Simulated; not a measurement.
# Cu2Sr2Te2, r2SCAN: a self-consistent calculation at fixed positions

Program: an electronic-structure code (development build), plane waves with its own PAW datasets. The cell is a known structure type with other elements put in, at an estimated volume. It was generated, and needn't be a real material.

## Input

Lengths are in Å, energies in eV and positions fractional. Keys for the starting density, mixing and convergence are left out.

```yaml
crystal:
  lattice:
    - [2.254376, 3.90469, 0.0]
    - [-2.254376, 3.90469, 0.0]
    - [0.0, 0.0, 9.456151]
  atoms:
    - { symbol: Cu, position: [0.3333, 0.3334, 0.25] }
    - { symbol: Cu, position: [0.6666, 0.6667, 0.75] }
    - { symbol: Sr, position: [0.0, 0.0, 0.0] }
    - { symbol: Sr, position: [0.0, 0.0, 0.5] }
    - { symbol: Te, position: [0.3333, 0.3334, 0.75] }
    - { symbol: Te, position: [0.6666, 0.6667, 0.25] }
kpoints:
  mp_grid: { grid: [5, 5, 2], shift: [0.0, 0.0, 0.5] }
magnetization:
  spin_polarized: false
scf:
  occupations: { method: fermi_dirac, width: 0.0212 }
  lower_state_search: "off"
hamiltonian:
  pseudopotentials: { kind: paw }
  xc: r2scan
basis:
  ecutwfc: 500
```

## Result

- Free energy: -34366.8910 eV per cell, -5727.8152 eV per atom (its zero depends on the PAW datasets)
- Energy extrapolated to zero smearing: -34366.8877 eV per cell
- Valence electrons: 90
- k-points at the start of the run: 9
- Spin: not polarised

Electrons near each atom are the smooth valence density's integral over a sphere (radii in Å: Cu 1.40, Sr 1.40, Te 1.40). The spheres may overlap, only waves up to 11 Å⁻¹ are summed, and the values aren't ionic charges.

| Atom | Electrons |
|---|---|
| Cu 1 | 18.52 |
| Cu 2 | 18.52 |
| Sr 3 | 7.98 |
| Sr 4 | 7.98 |
| Te 5 | 14.24 |
| Te 6 | 14.24 |

Long-wave Fourier components of the smooth valence density, as its integral over the cell times exp(-iG·r), in electrons:

| h k l | d, Å | Re | Im |
|---|---|---|---|
| 0 0 2 | 4.728 | -45.2 | 0.00 |
| 1 0 0 | 3.905 | -15.7 | -0.01 |
| 0 1 0 | 3.905 | -15.7 | 0.01 |
| 1 1 0 | 3.905 | -15.7 | 0.00 |
| 0 1 1 | 3.609 | -8.45 | 0.00 |
| 0 1 -1 | 3.609 | 8.45 | 0.00 |
| 1 0 1 | 3.609 | -8.45 | 0.00 |
| 1 0 -1 | 3.609 | 8.45 | 0.00 |
| 1 1 1 | 3.609 | 8.45 | 0.00 |
| 1 1 -1 | 3.609 | -8.45 | 0.00 |
| 0 1 2 | 3.011 | 33.2 | -0.01 |
| 0 1 -2 | 3.011 | 33.2 | -0.01 |
| 1 0 2 | 3.011 | 33.2 | 0.01 |
| 1 0 -2 | 3.011 | 33.2 | 0.01 |

This state isn't known to be the ground state.
